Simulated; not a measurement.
# La2Cd2Si2S8, PBE: a self-consistent calculation at fixed positions

Program: an electronic-structure code (development build), plane waves with its own PAW datasets. The cell is a known structure type with other elements put in, then strained and with its atoms displaced. It was generated, and needn't be a real material.

## Input

Lengths are in Å, energies in eV and positions fractional. Keys for the starting density, mixing and convergence are left out.

```yaml
crystal:
  lattice:
    - [-10.010233, -0.050565, 0.345668]
    - [-0.132043, -5.154082, 3.173523]
    - [-0.082103, 5.044746, 2.999216]
  atoms:
    - { symbol: La, position: [0.997256, 0.969525, 0.997821] }
    - { symbol: La, position: [0.502319, 0.00621, 0.984113] }
    - { symbol: Cd, position: [0.264405, 0.678039, 0.32472] }
    - { symbol: Cd, position: [0.759792, 0.280444, 0.58691] }
    - { symbol: Si, position: [0.248349, 0.224318, 0.646813] }
    - { symbol: Si, position: [0.742385, 0.756948, 0.284976] }
    - { symbol: S, position: [0.598735, 0.940004, 0.451513] }
    - { symbol: S, position: [0.421794, 0.436356, 0.916795] }
    - { symbol: S, position: [0.902254, 0.903142, 0.449887] }
    - { symbol: S, position: [0.074298, 0.442877, 0.897521] }
    - { symbol: S, position: [0.25357, 0.956499, 0.73837] }
    - { symbol: S, position: [0.763476, 0.704164, 0.946204] }
    - { symbol: S, position: [0.271895, 0.189288, 0.288952] }
    - { symbol: S, position: [0.769723, 0.326416, 0.195605] }
kpoints:
  mp_grid: { grid: [2, 4, 4], shift: [0.0, 0.5, 0.5] }
magnetization:
  spin_polarized: false
scf:
  occupations: { method: fermi_dirac }
  lower_state_search: "off"
hamiltonian:
  pseudopotentials: { kind: paw }
  xc: pbe
basis:
  ecutwfc: 420
```

## Result

- Free energy: -37505.0696 eV per cell, -2678.9335 eV per atom (its zero depends on the PAW datasets)
- Energy extrapolated to zero smearing: -37504.9589 eV per cell
- Valence electrons: 118
- k-points at the start of the run: 16
- Spin: not polarised

Electrons near each atom are the smooth valence density's integral over a sphere (radii in Å: La 1.40, Cd 1.40, Si 1.40, S 1.32). The spheres may overlap, only waves up to 11 Å⁻¹ are summed, and the values aren't ionic charges.

| Atom | Electrons |
|---|---|
| La 1 | 8.17 |
| La 2 | 8.20 |
| Cd 3 | 18.87 |
| Cd 4 | 18.94 |
| Si 5 | 4.34 |
| Si 6 | 5.53 |
| S 7 | 5.88 |
| S 8 | 5.34 |
| S 9 | 5.71 |
| S 10 | 5.36 |
| S 11 | 5.86 |
| S 12 | 5.80 |
| S 13 | 5.57 |
| S 14 | 5.40 |

Long-wave Fourier components of the smooth valence density, as its integral over the cell times exp(-iG·r), in electrons:

| h k l | d, Å | Re | Im |
|---|---|---|---|
| 1 0 0 | 9.992 | -0.31 | 1.69 |
| 0 1 0 | 5.353 | 6.82 | -2.11 |
| 0 0 1 | 5.193 | -6.20 | -6.54 |
| 0 1 -1 | 5.097 | -16.5 | 3.06 |
| 2 0 0 | 4.996 | -33.5 | 8.37 |
| 1 1 0 | 4.850 | 18.9 | 3.69 |
| 1 0 1 | 4.713 | -12.5 | -4.99 |
| 1 -1 0 | 4.598 | -20.5 | 2.89 |
| 1 1 -1 | 4.555 | -27.6 | 5.96 |
| 1 -1 1 | 4.526 | 28.8 | -1.79 |
| 1 0 -1 | 4.510 | 13.1 | -8.65 |
| 2 1 0 | 3.775 | 16.1 | 1.66 |
| 2 0 1 | 3.702 | 32.6 | 8.11 |
| 2 1 -1 | 3.583 | 16.5 | -2.22 |

This state isn't known to be the ground state.
